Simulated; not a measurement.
# Pb4Te4Pd6, r2SCAN: a self-consistent calculation at fixed positions

Program: an electronic-structure code (development build), plane waves with its own PAW datasets. The cell is strained, with displaced atoms. It was generated, and needn't be a real material.

## Input

Lengths are in Å, energies in eV and positions fractional. Keys for the starting density, mixing and convergence are left out.

```yaml
crystal:
  lattice:
    - [8.694644, 0.104045, -0.106281]
    - [0.071849, 6.129838, -0.069049]
    - [-0.07808, -0.073458, 6.416992]
  atoms:
    - { symbol: Pb, position: [0.251624, 0.773988, 0.824687] }
    - { symbol: Pb, position: [0.743321, 0.252256, 0.179222] }
    - { symbol: Pb, position: [0.255782, 0.264721, 0.273514] }
    - { symbol: Pb, position: [0.751641, 0.770765, 0.738035] }
    - { symbol: Te, position: [0.971641, 0.254415, 0.699592] }
    - { symbol: Te, position: [0.544396, 0.24816, 0.657373] }
    - { symbol: Te, position: [0.44474, 0.76397, 0.355179] }
    - { symbol: Te, position: [0.037978, 0.756428, 0.337654] }
    - { symbol: Pd, position: [0.254631, 0.25384, 0.783262] }
    - { symbol: Pd, position: [0.752725, 0.731205, 0.24316] }
    - { symbol: Pd, position: [0.018948, 0.995805, 0.988846] }
    - { symbol: Pd, position: [0.487305, 0.499428, 0.006595] }
    - { symbol: Pd, position: [0.48391, 0.001495, 0.994861] }
    - { symbol: Pd, position: [0.008437, 0.495758, 0.009151] }
kpoints:
  mp_grid: { grid: [2, 3, 3], shift: [0.0, 0.0, 0.0] }
magnetization:
  spin_polarized: false
scf:
  occupations: { method: fermi_dirac, width: 0.0674 }
  lower_state_search: "off"
hamiltonian:
  pseudopotentials: { kind: paw }
  xc: r2scan
basis:
  ecutwfc: 500
```

## Result

- Free energy: -117582.0978 eV per cell, -8398.7213 eV per atom (its zero depends on the PAW datasets)
- Energy extrapolated to zero smearing: -117582.0791 eV per cell
- Valence electrons: 228
- k-points at the start of the run: 10
- Spin: not polarised

Electrons near each atom are the smooth valence density's integral over a sphere (radii in Å: Pb 1.40, Te 1.40, Pd 1.40). The spheres may overlap, only waves up to 11 Å⁻¹ are summed, and the values aren't ionic charges.

| Atom | Electrons |
|---|---|
| Pb 1 | 12.03 |
| Pb 2 | 11.91 |
| Pb 3 | 11.88 |
| Pb 4 | 11.85 |
| Te 5 | 14.31 |
| Te 6 | 14.11 |
| Te 7 | 14.08 |
| Te 8 | 14.18 |
| Pd 9 | 17.40 |
| Pd 10 | 17.26 |
| Pd 11 | 17.44 |
| Pd 12 | 17.28 |
| Pd 13 | 17.32 |
| Pd 14 | 17.41 |

Long-wave Fourier components of the smooth valence density, as its integral over the cell times exp(-iG·r), in electrons:

| h k l | d, Å | Re | Im |
|---|---|---|---|
| 1 0 0 | 8.691 | -0.40 | -7.85 |
| 0 0 1 | 6.414 | 48.9 | 1.69 |
| 0 1 0 | 6.127 | 1.26 | -0.54 |
| 1 0 -1 | 5.221 | -13.8 | -6.86 |
| 1 0 1 | 5.103 | 20.6 | -4.73 |
| 1 1 0 | 5.064 | -18.3 | -0.79 |
| 1 -1 0 | 4.954 | 16.1 | -4.55 |
| 0 1 -1 | 4.481 | -32.9 | -11.7 |
| 0 1 1 | 4.382 | 31.9 | 1.54 |
| 2 0 0 | 4.346 | 29.7 | 1.90 |
| 1 1 -1 | 4.039 | -0.57 | -3.25 |
| 1 -1 1 | 3.929 | -4.53 | 1.06 |
| 1 1 1 | 3.913 | 2.83 | -3.38 |
| 1 -1 -1 | 3.913 | 3.99 | -1.94 |

This state isn't known to be the ground state.
